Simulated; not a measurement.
# F12Bi2Ag, r2SCAN: a self-consistent calculation at fixed positions

Program: an electronic-structure code (development build), plane waves with its own PAW datasets. The cell is strained, with displaced atoms. It was generated, and needn't be a real material.

## Input

Lengths are in Å, energies in eV and positions fractional. Keys for the starting density, mixing and convergence are left out.

```yaml
crystal:
  lattice:
    - [5.168186, -0.011034, -0.013887]
    - [2.31759, 5.015184, -0.011289]
    - [0.137413, 2.265548, 8.52915]
  atoms:
    - { symbol: F, position: [0.323364, 0.276272, 0.230081] }
    - { symbol: F, position: [0.692091, 0.763726, 0.76179] }
    - { symbol: F, position: [0.156972, 0.79263, 0.27728] }
    - { symbol: F, position: [0.864791, 0.217286, 0.712722] }
    - { symbol: F, position: [0.69546, 0.743663, 0.127157] }
    - { symbol: F, position: [0.319513, 0.235516, 0.875385] }
    - { symbol: F, position: [0.769056, 0.256956, 0.373293] }
    - { symbol: F, position: [0.23492, 0.78584, 0.632478] }
    - { symbol: Bi, position: [0.732518, 0.004474, 0.217194] }
    - { symbol: Bi, position: [0.284007, 0.982566, 0.789028] }
    - { symbol: F, position: [0.661622, 0.758259, 0.422987] }
    - { symbol: F, position: [0.347248, 0.212608, 0.575783] }
    - { symbol: F, position: [0.805675, 0.243428, 0.03282] }
    - { symbol: F, position: [0.210246, 0.733492, 0.95215] }
    - { symbol: Ag, position: [0.502795, 0.504228, 0.491873] }
kpoints:
  mp_grid: { grid: [4, 4, 2], shift: [0.0, 0.5, 0.5] }
magnetization:
  spin_polarized: false
scf:
  occupations: { method: fermi_dirac }
  lower_state_search: "off"
hamiltonian:
  pseudopotentials: { kind: paw }
  xc: r2scan
basis:
  ecutwfc: 500
```

## Result

- Free energy: -42134.3717 eV per cell, -2808.9581 eV per atom (its zero depends on the PAW datasets)
- Energy extrapolated to zero smearing: -42134.3267 eV per cell
- Valence electrons: 133
- k-points at the start of the run: 16
- Spin: not polarised

Electrons near each atom are the smooth valence density's integral over a sphere (radii in Å: F 0.96, Bi 1.40, Ag 1.40). The spheres may overlap, only waves up to 11 Å⁻¹ are summed, and the values aren't ionic charges.

| Atom | Electrons |
|---|---|
| F 1 | 6.66 |
| F 2 | 6.70 |
| F 3 | 6.71 |
| F 4 | 6.72 |
| F 5 | 6.76 |
| F 6 | 6.80 |
| F 7 | 6.70 |
| F 8 | 6.73 |
| Bi 9 | 13.18 |
| Bi 10 | 13.58 |
| F 11 | 6.77 |
| F 12 | 6.73 |
| F 13 | 6.69 |
| F 14 | 6.74 |
| Ag 15 | 18.18 |

Long-wave Fourier components of the smooth valence density, as its integral over the cell times exp(-iG·r), in electrons:

| h k l | d, Å | Re | Im |
|---|---|---|---|
| 0 0 1 | 8.532 | -11.8 | -0.34 |
| 0 1 0 | 4.853 | 11.4 | 1.21 |
| 0 1 1 | 4.776 | 17.7 | 3.83 |
| 1 0 0 | 4.673 | -23.0 | 0.41 |
| 1 1 0 | 4.445 | 14.8 | -2.35 |
| 1 0 -1 | 4.280 | -5.71 | -1.68 |
| 0 0 2 | 4.266 | -9.91 | 1.95 |
| 1 1 1 | 4.191 | 9.00 | 1.04 |
| 1 0 1 | 3.939 | 39.3 | -0.83 |
| 0 1 -1 | 3.819 | 14.7 | -3.90 |
| 1 1 -1 | 3.733 | -34.5 | 4.72 |
| 0 1 2 | 3.709 | -31.4 | -4.52 |
| 1 1 2 | 3.320 | 22.8 | 0.22 |
| 1 0 -2 | 3.317 | -18.7 | 3.04 |

This state isn't known to be the ground state.
